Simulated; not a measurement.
# SnLi8P6, r2SCAN: a self-consistent calculation at fixed positions

Program: an electronic-structure code (development build), plane waves with its own PAW datasets. The cell is a known structure type with other elements put in, then strained and with its atoms displaced. It was generated, and needn't be a real material.

## Input

Lengths are in Å, energies in eV and positions fractional. Keys for the starting density, mixing and convergence are left out.

```yaml
crystal:
  lattice:
    - [2.974073, 5.185992, 0.035932]
    - [-3.005313, 5.204028, 0.009276]
    - [0.035239, -3.439031, 5.59499]
  atoms:
    - { symbol: Sn, position: [0.998193, 0.006912, 0.002785] }
    - { symbol: Li, position: [0.438413, 0.113699, 0.331927] }
    - { symbol: Li, position: [0.782149, 0.436651, 0.329646] }
    - { symbol: Li, position: [0.114197, 0.778572, 0.324093] }
    - { symbol: Li, position: [0.55811, 0.89509, 0.671896] }
    - { symbol: Li, position: [0.221845, 0.5664, 0.679274] }
    - { symbol: Li, position: [0.892879, 0.216338, 0.669762] }
    - { symbol: Li, position: [0.327257, 0.331402, 0.986285] }
    - { symbol: Li, position: [0.673285, 0.655337, 0.007503] }
    - { symbol: P, position: [0.387551, 0.772906, 0.248304] }
    - { symbol: P, position: [0.066387, 0.404265, 0.251846] }
    - { symbol: P, position: [0.771765, 0.075094, 0.248183] }
    - { symbol: P, position: [0.610303, 0.226994, 0.75496] }
    - { symbol: P, position: [0.917484, 0.610448, 0.758282] }
    - { symbol: P, position: [0.226595, 0.919599, 0.755643] }
kpoints:
  mp_grid: { grid: [4, 4, 3], shift: [0.0, 0.5, 0.5] }
magnetization:
  spin_polarized: false
scf:
  occupations: { method: gaussian, width: 0.059 }
  lower_state_search: "off"
hamiltonian:
  pseudopotentials: { kind: paw }
  xc: r2scan
basis:
  ecutwfc: 500
```

## Result

- Free energy: -12225.3380 eV per cell, -815.0225 eV per atom (its zero depends on the PAW datasets)
- Energy extrapolated to zero smearing: -12225.3302 eV per cell
- Valence electrons: 68
- k-points at the start of the run: 24
- Spin: not polarised

Electrons near each atom are the smooth valence density's integral over a sphere (radii in Å: Sn 1.40, Li 1.40, P 1.39). The spheres may overlap, only waves up to 11 Å⁻¹ are summed, and the values aren't ionic charges.

| Atom | Electrons |
|---|---|
| Sn 1 | 13.27 |
| Li 2 | 4.13 |
| Li 3 | 4.31 |
| Li 4 | 4.37 |
| Li 5 | 4.24 |
| Li 6 | 4.26 |
| Li 7 | 4.29 |
| Li 8 | 3.26 |
| Li 9 | 3.32 |
| P 10 | 4.88 |
| P 11 | 4.89 |
| P 12 | 4.85 |
| P 13 | 4.91 |
| P 14 | 4.84 |
| P 15 | 4.89 |

Long-wave Fourier components of the smooth valence density, as its integral over the cell times exp(-iG·r), in electrons:

| h k l | d, Å | Re | Im |
|---|---|---|---|
| 0 0 1 | 5.610 | 9.96 | -0.06 |
| 0 1 0 | 4.960 | 10.4 | -0.27 |
| 1 0 0 | 4.958 | 10.8 | 0.27 |
| 1 1 -1 | 4.952 | 10.7 | -0.13 |
| 1 1 0 | 4.438 | 9.20 | -0.33 |
| 0 1 -1 | 4.428 | 8.31 | -0.31 |
| 1 0 -1 | 4.381 | 8.79 | 0.55 |
| 1 0 1 | 3.282 | 6.60 | -0.28 |
| 0 1 1 | 3.264 | 6.12 | -0.22 |
| 1 1 -2 | 3.256 | 6.26 | 0.01 |
| 1 2 -1 | 3.005 | 0.68 | -0.22 |
| 1 -1 0 | 2.990 | 0.56 | 0.13 |
| 2 1 -1 | 2.989 | 1.51 | -0.10 |
| 1 1 1 | 2.836 | 4.72 | -0.34 |

This state isn't known to be the ground state.
